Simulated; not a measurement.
# Co2B6Nb2, PBE: a self-consistent calculation at fixed positions

Program: an electronic-structure code (development build), plane waves with its own PAW datasets. The cell is a known structure type with other elements put in, then strained and with its atoms displaced. It was generated, and needn't be a real material.

## Input

Lengths are in Å, energies in eV and positions fractional. Keys for the starting density, mixing and convergence are left out.

```yaml
crystal:
  lattice:
    - [3.157489, 0.017055, -0.002501]
    - [1.529515, -9.065646, -0.00243]
    - [0.002452, -0.0004, -3.069849]
  atoms:
    - { symbol: Co, position: [0.246379, 0.575887, 0.782095] }
    - { symbol: Co, position: [0.775745, 0.402683, 0.280054] }
    - { symbol: B, position: [0.629072, 0.669284, 0.732868] }
    - { symbol: B, position: [0.326523, 0.301217, 0.257477] }
    - { symbol: Nb, position: [0.895175, 0.15198, 0.739552] }
    - { symbol: Nb, position: [0.084447, 0.861217, 0.21883] }
    - { symbol: B, position: [0.288011, 0.351652, 0.737691] }
    - { symbol: B, position: [0.661352, 0.656393, 0.240446] }
    - { symbol: B, position: [0.557354, 0.955676, 0.786007] }
    - { symbol: B, position: [0.459622, 0.043983, 0.310461] }
kpoints:
  mp_grid: { grid: [6, 2, 6], shift: [0.0, 0.5, 0.5] }
magnetization:
  spin_polarized: false
scf:
  occupations: { method: fermi_dirac }
  lower_state_search: "off"
hamiltonian:
  pseudopotentials: { kind: paw }
  xc: pbe
basis:
  ecutwfc: 420
```

## Result

- Free energy: -20293.4092 eV per cell, -2029.3409 eV per atom (its zero depends on the PAW datasets)
- Energy extrapolated to zero smearing: -20293.3373 eV per cell
- Valence electrons: 78
- k-points at the start of the run: 36
- Spin: not polarised

Electrons near each atom are the smooth valence density's integral over a sphere (radii in Å: Co 1.39, B 1.15, Nb 1.40). The spheres may overlap, only waves up to 11 Å⁻¹ are summed, and the values aren't ionic charges.

| Atom | Electrons |
|---|---|
| Co 1 | 17.78 |
| Co 2 | 17.71 |
| B 3 | 4.34 |
| B 4 | 3.97 |
| Nb 5 | 11.80 |
| Nb 6 | 11.75 |
| B 7 | 3.64 |
| B 8 | 3.61 |
| B 9 | 3.48 |
| B 10 | 3.46 |

Long-wave Fourier components of the smooth valence density, as its integral over the cell times exp(-iG·r), in electrons:

| h k l | d, Å | Re | Im |
|---|---|---|---|
| 0 1 0 | 9.074 | -13.4 | -2.61 |
| 0 2 0 | 4.537 | 8.12 | 1.80 |
| 1 0 0 | 3.116 | 8.29 | 0.34 |
| 1 1 0 | 3.105 | 18.7 | -0.16 |
| 0 0 1 | 3.070 | 0.55 | 0.20 |
| 0 3 0 | 3.025 | -3.46 | 2.50 |
| 0 1 1 | 2.908 | -3.14 | 2.75 |
| 0 1 -1 | 2.908 | 3.53 | 5.57 |
| 1 -1 0 | 2.812 | -10.7 | 2.87 |
| 1 2 0 | 2.787 | -13.7 | -0.17 |
| 0 2 1 | 2.543 | 29.4 | 0.01 |
| 0 2 -1 | 2.542 | -28.3 | -4.45 |
| 1 -2 0 | 2.395 | 9.48 | -5.56 |
| 1 3 0 | 2.369 | 13.1 | 2.98 |

This state isn't known to be the ground state.
